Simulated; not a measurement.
# P6Zn6Pr2, PBE: a self-consistent calculation at fixed positions

Program: an electronic-structure code (development build), plane waves with its own PAW datasets. The cell is strained, with displaced atoms. It was generated, and needn't be a real material.

## Input

Lengths are in Å, energies in eV and positions fractional. Keys for the starting density, mixing and convergence are left out.

```yaml
crystal:
  lattice:
    - [1.9509, 3.520732, -0.061322]
    - [-2.01602, 3.558329, 0.015573]
    - [-0.379755, -0.130445, 19.552299]
  atoms:
    - { symbol: P, position: [0.340229, 0.326046, 0.587032] }
    - { symbol: P, position: [0.662223, 0.669757, 0.086744] }
    - { symbol: P, position: [0.335713, 0.325478, 0.9142] }
    - { symbol: P, position: [0.657497, 0.676105, 0.412851] }
    - { symbol: Zn, position: [0.340807, 0.329764, 0.135786] }
    - { symbol: Zn, position: [0.670161, 0.663126, 0.630043] }
    - { symbol: Zn, position: [0.326344, 0.329244, 0.368342] }
    - { symbol: Zn, position: [0.6604, 0.658237, 0.868867] }
    - { symbol: Zn, position: [0.338109, 0.326229, 0.749114] }
    - { symbol: Zn, position: [0.660242, 0.669413, 0.2491] }
    - { symbol: P, position: [0.341656, 0.331679, 0.252352] }
    - { symbol: P, position: [0.65193, 0.674089, 0.750717] }
    - { symbol: Pr, position: [0.015263, 0.000274, 0.999703] }
    - { symbol: Pr, position: [0.003804, 0.992137, 0.498567] }
kpoints:
  mp_grid: { grid: [5, 5, 1], shift: [0.5, 0.0, 0.0] }
magnetization:
  spin_polarized: false
scf:
  occupations: { method: fermi_dirac }
  lower_state_search: "off"
hamiltonian:
  pseudopotentials: { kind: paw }
  xc: pbe
basis:
  ecutwfc: 420
```

## Result

- Free energy: -38324.8206 eV per cell, -2737.4872 eV per atom (its zero depends on the PAW datasets)
- Energy extrapolated to zero smearing: -38324.3728 eV per cell
- Valence electrons: 128
- k-points at the start of the run: 13
- Spin: not polarised

Electrons near each atom are the smooth valence density's integral over a sphere (radii in Å: P 1.39, Zn 1.40, Pr 1.40). The spheres may overlap, only waves up to 11 Å⁻¹ are summed, and the values aren't ionic charges.

| Atom | Electrons |
|---|---|
| P 1 | 4.63 |
| P 2 | 4.63 |
| P 3 | 4.65 |
| P 4 | 4.65 |
| Zn 5 | 11.35 |
| Zn 6 | 11.34 |
| Zn 7 | 11.40 |
| Zn 8 | 11.36 |
| Zn 9 | 11.42 |
| Zn 10 | 11.42 |
| P 11 | 4.85 |
| P 12 | 4.79 |
| Pr 13 | 10.48 |
| Pr 14 | 10.48 |

Long-wave Fourier components of the smooth valence density, as its integral over the cell times exp(-iG·r), in electrons:

| h k l | d, Å | Re | Im |
|---|---|---|---|
| 0 0 1 | 19.540 | -0.31 | -0.43 |
| 0 0 2 | 9.770 | -4.17 | 0.21 |
| 0 0 3 | 6.513 | -0.38 | 0.79 |
| 0 0 4 | 4.885 | -2.39 | 1.39 |
| 0 0 5 | 3.908 | 1.27 | 0.79 |
| 1 1 0 | 3.539 | -20.5 | -1.35 |
| 1 1 -1 | 3.491 | -6.50 | -1.64 |
| 0 1 0 | 3.487 | -20.1 | -0.33 |
| 1 1 1 | 3.474 | 8.57 | -0.55 |
| 0 1 1 | 3.449 | -7.00 | -0.56 |
| 1 0 0 | 3.431 | -22.0 | -1.00 |
| 0 1 -1 | 3.417 | 6.75 | 0.07 |
| 1 0 -1 | 3.403 | 6.78 | -0.20 |
| 1 0 1 | 3.356 | -7.99 | -0.13 |

This state isn't known to be the ground state.
